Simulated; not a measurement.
# Eu2F4, PBE +U: a self-consistent calculation at fixed positions

Program: an electronic-structure code (development build), plane waves with its own PAW datasets. The cell is a known structure type with other elements put in, at an estimated volume. It was generated, and needn't be a real material.

## Input

Lengths are in Å, energies in eV and positions fractional. Keys for the starting density, mixing and convergence are left out.

```yaml
crystal:
  lattice:
    - [3.00565627, 3.00565627, 0.0]
    - [-3.00565627, 3.00565627, 0.0]
    - [0.0, 0.0, 6.01131255]
  atoms:
    - { symbol: Eu, position: [0.0, 0.0, 0.0], spin: 7.0 }
    - { symbol: Eu, position: [0.5, 0.5, 0.5], spin: -7.0 }
    - { symbol: F, position: [0.5, 0.0, 0.25] }
    - { symbol: F, position: [0.0, 0.5, 0.75] }
    - { symbol: F, position: [0.5, 0.0, 0.75] }
    - { symbol: F, position: [0.0, 0.5, 0.25] }
kpoints:
  mp_grid: { grid: [4, 4, 3], shift: [0.5, 0.5, 0.0] }
magnetization:
  spin_polarized: true
scf:
  occupations: { method: fermi_dirac }
hamiltonian:
  pseudopotentials: { kind: paw }
  xc: pbe
  hubbard:
    projectors: all-electron-ortho-atomic
    sites: [{ species: Eu, l: f, u_eff: 5.83 }]
basis:
  ecutwfc: 420
```

## Result

- Free energy: -20777.6107 eV per cell, -3462.9351 eV per atom (its zero depends on the PAW datasets)
- Energy extrapolated to zero smearing: -20777.6107 eV per cell
- Valence electrons: 62
- k-points at the start of the run: 6
- Spin: collinear
- Total spin moment of the cell: about 0.0 μB

Electrons near each atom are the smooth valence density's integral over a sphere (radii in Å: Eu 1.40, F 0.96). The spheres may overlap, only waves up to 11 Å⁻¹ are summed, and the values aren't ionic charges. The spin moments are the program's own, from other spheres that don't overlap.

| Atom | Electrons | Spin moment, μB |
|---|---|---|
| Eu 1 | 14.80 | 6.82 |
| Eu 2 | 14.80 | -6.82 |
| F 3 | 6.70 | 0.00 |
| F 4 | 6.70 | 0.00 |
| F 5 | 6.70 | 0.00 |
| F 6 | 6.70 | 0.00 |

Long-wave Fourier components of the smooth valence density, as its integral over the cell times exp(-iG·r), in electrons:

| h k l | d, Å | Re | Im |
|---|---|---|---|
| 0 1 1 | 3.471 | 22.1 | 0.00 |
| 0 1 -1 | 3.471 | 22.1 | 0.00 |
| 1 0 1 | 3.471 | 22.1 | 0.00 |
| 1 0 -1 | 3.471 | 22.1 | 0.00 |
| 0 0 2 | 3.006 | -2.49 | 0.00 |
| 1 1 0 | 3.006 | -2.49 | 0.00 |
| 1 -1 0 | 3.006 | -2.49 | 0.00 |
| 1 1 2 | 2.125 | 30.5 | 0.00 |
| 1 1 -2 | 2.125 | 30.5 | 0.00 |
| 1 -1 2 | 2.125 | 30.5 | 0.00 |
| 1 -1 -2 | 2.125 | 30.5 | 0.00 |
| 0 2 0 | 2.125 | 30.5 | 0.00 |
| 2 0 0 | 2.125 | 30.5 | 0.00 |
| 0 1 3 | 1.812 | 10.3 | 0.00 |

This state isn't known to be the ground state.
